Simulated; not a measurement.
# PLiS4Zn, r2SCAN: a self-consistent calculation at fixed positions

Program: an electronic-structure code (development build), plane waves with its own PAW datasets. The cell is strained, with displaced atoms. It was generated, and needn't be a real material.

## Input

Lengths are in Å, energies in eV and positions fractional. Keys for the starting density, mixing and convergence are left out.

```yaml
crystal:
  lattice:
    - [-0.024792, 5.704463, 0.016874]
    - [5.794103, -0.024792, -0.009836]
    - [2.892295, 2.826728, -4.487743]
  atoms:
    - { symbol: P, position: [0.768762, 0.255717, 0.495761] }
    - { symbol: Li, position: [0.508544, 0.488799, 0.995179] }
    - { symbol: S, position: [0.403989, 0.931534, 0.752829] }
    - { symbol: S, position: [0.069562, 0.14917, 0.279833] }
    - { symbol: S, position: [0.876118, 0.326325, 0.736944] }
    - { symbol: S, position: [0.653185, 0.56816, 0.286027] }
    - { symbol: Zn, position: [0.00519, 0.013417, 0.985493] }
kpoints:
  mp_grid: { grid: [4, 4, 4], shift: [0.0, 0.0, 0.5] }
magnetization:
  spin_polarized: false
scf:
  occupations: { method: fermi_dirac, width: 0.0799 }
  lower_state_search: "off"
hamiltonian:
  pseudopotentials: { kind: paw }
  xc: r2scan
basis:
  ecutwfc: 500
```

## Result

- Free energy: -7918.3005 eV per cell, -1131.1858 eV per atom (its zero depends on the PAW datasets)
- Energy extrapolated to zero smearing: -7918.3005 eV per cell
- Valence electrons: 44
- k-points at the start of the run: 32
- Spin: not polarised

Electrons near each atom are the smooth valence density's integral over a sphere (radii in Å: P 1.39, Li 1.40, S 1.32, Zn 1.40). The spheres may overlap, only waves up to 11 Å⁻¹ are summed, and the values aren't ionic charges.

| Atom | Electrons |
|---|---|
| P 1 | 5.85 |
| Li 2 | 2.77 |
| S 3 | 5.50 |
| S 4 | 5.63 |
| S 5 | 5.66 |
| S 6 | 5.56 |
| Zn 7 | 11.57 |

Long-wave Fourier components of the smooth valence density, as the integral over the cell of the density times exp(-iG·r), in electrons:

| h k l | d, Å | Re | Im |
|---|---|---|---|
| 0 1 1 | 4.876 | 8.88 | 6.97 |
| 0 1 0 | 4.862 | 8.28 | -7.94 |
| 1 0 0 | 4.828 | 9.16 | 5.21 |
| 1 0 1 | 4.803 | 8.14 | -5.16 |
| 0 0 1 | 4.491 | 7.07 | 1.08 |
| 1 -1 0 | 4.082 | 8.25 | 0.87 |
| 1 1 1 | 4.048 | 8.26 | -0.27 |
| 1 -1 -1 | 3.031 | 11.5 | 8.94 |
| 1 -1 1 | 3.011 | 10.5 | -8.69 |
| 1 1 0 | 3.009 | 12.2 | -11.2 |
| 1 1 2 | 3.004 | 13.3 | 10.2 |
| 0 2 1 | 2.897 | 3.48 | -0.34 |
| 2 0 1 | 2.852 | 2.66 | 0.66 |
| 0 1 2 | 2.664 | 5.68 | 1.15 |

This state isn't known to be the ground state.
